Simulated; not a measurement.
# TbO2, r2SCAN +U with spin-orbit coupling: a self-consistent calculation at fixed positions

Program: an electronic-structure code (development build), plane waves with its own PAW datasets. The cell is a known structure type with other elements put in, at an estimated volume. It was generated, and needn't be a real material.

## Input

Lengths are in Å, energies in eV and positions fractional. Keys for the starting density, mixing and convergence are left out.

```yaml
crystal:
  lattice:
    - [0.0, 2.56793207, 2.56793207]
    - [2.56793207, 0.0, 2.56793207]
    - [2.56793207, 2.56793207, 0.0]
  atoms:
    - { symbol: Tb, position: [0.0, 0.0, 0.0] }
    - { symbol: O, position: [0.25, 0.25, 0.25] }
    - { symbol: O, position: [0.75, 0.75, 0.75] }
kpoints:
  mp_grid: { grid: [6, 6, 6], shift: [0.0, 0.0, 0.0] }
magnetization:
  noncollinear: true
  spin_orbit: true
scf:
  occupations: { method: fermi_dirac, width: 0.0474 }
hamiltonian:
  pseudopotentials: { kind: paw_fr }
  xc: r2scan
  hubbard:
    projectors: all-electron-ortho-atomic
    sites: [{ species: Tb, l: f, u_eff: 6.21 }]
basis:
  ecutwfc: 500
```

## Result

- Free energy: -11071.0765 eV per cell, -3690.3588 eV per atom (its zero depends on the PAW datasets)
- Energy extrapolated to zero smearing: -11071.0605 eV per cell
- Valence electrons: 31
- k-points at the start of the run: 112 (the crystal's symmetry wasn't imposed)
- Spin: spinor wavefunctions, with every site's spin moment under 0.01 μB

Electrons near each atom are the smooth valence density's integral over a sphere (radii in Å: Tb 1.40, O 0.95). The spheres may overlap, only waves up to 11 Å⁻¹ are summed, and the values aren't ionic charges.

| Atom | Electrons |
|---|---|
| Tb 1 | 17.19 |
| O 2 | 5.74 |
| O 3 | 5.74 |

Eigenvalues of the Hubbard occupation matrices (spin and orbital together):

- Tb 1 4f: 0.01 0.01 0.01 0.01 0.03 0.03 0.98 0.98 0.99 0.99 1.00 1.00 1.00 1.00

Long-wave Fourier components of the smooth valence density, as its integral over the cell times exp(-iG·r), in electrons:

| h k l | d, Å | Re | Im |
|---|---|---|---|
| 0 1 0 | 2.965 | 11.5 | 0.00 |
| 1 0 0 | 2.965 | 11.5 | 0.00 |
| 0 0 1 | 2.965 | 11.5 | 0.00 |
| 1 1 1 | 2.965 | 11.5 | 0.00 |
| 0 1 1 | 2.568 | 2.03 | 0.00 |
| 1 0 1 | 2.568 | 2.03 | 0.00 |
| 1 1 0 | 2.568 | 2.03 | 0.00 |
| 1 -1 0 | 1.816 | 11.8 | 0.00 |
| 0 1 -1 | 1.816 | 11.8 | 0.00 |
| 1 0 -1 | 1.816 | 11.8 | 0.00 |
| 1 1 2 | 1.816 | 11.8 | 0.00 |
| 1 2 1 | 1.816 | 11.8 | 0.00 |
| 2 1 1 | 1.816 | 11.8 | 0.00 |
| 0 2 1 | 1.548 | 4.90 | 0.00 |

A later search on this cell and these settings reached a lower state, so the state above isn't the ground state. An open f shell has many self-consistent states, and a run often ends in a higher one.
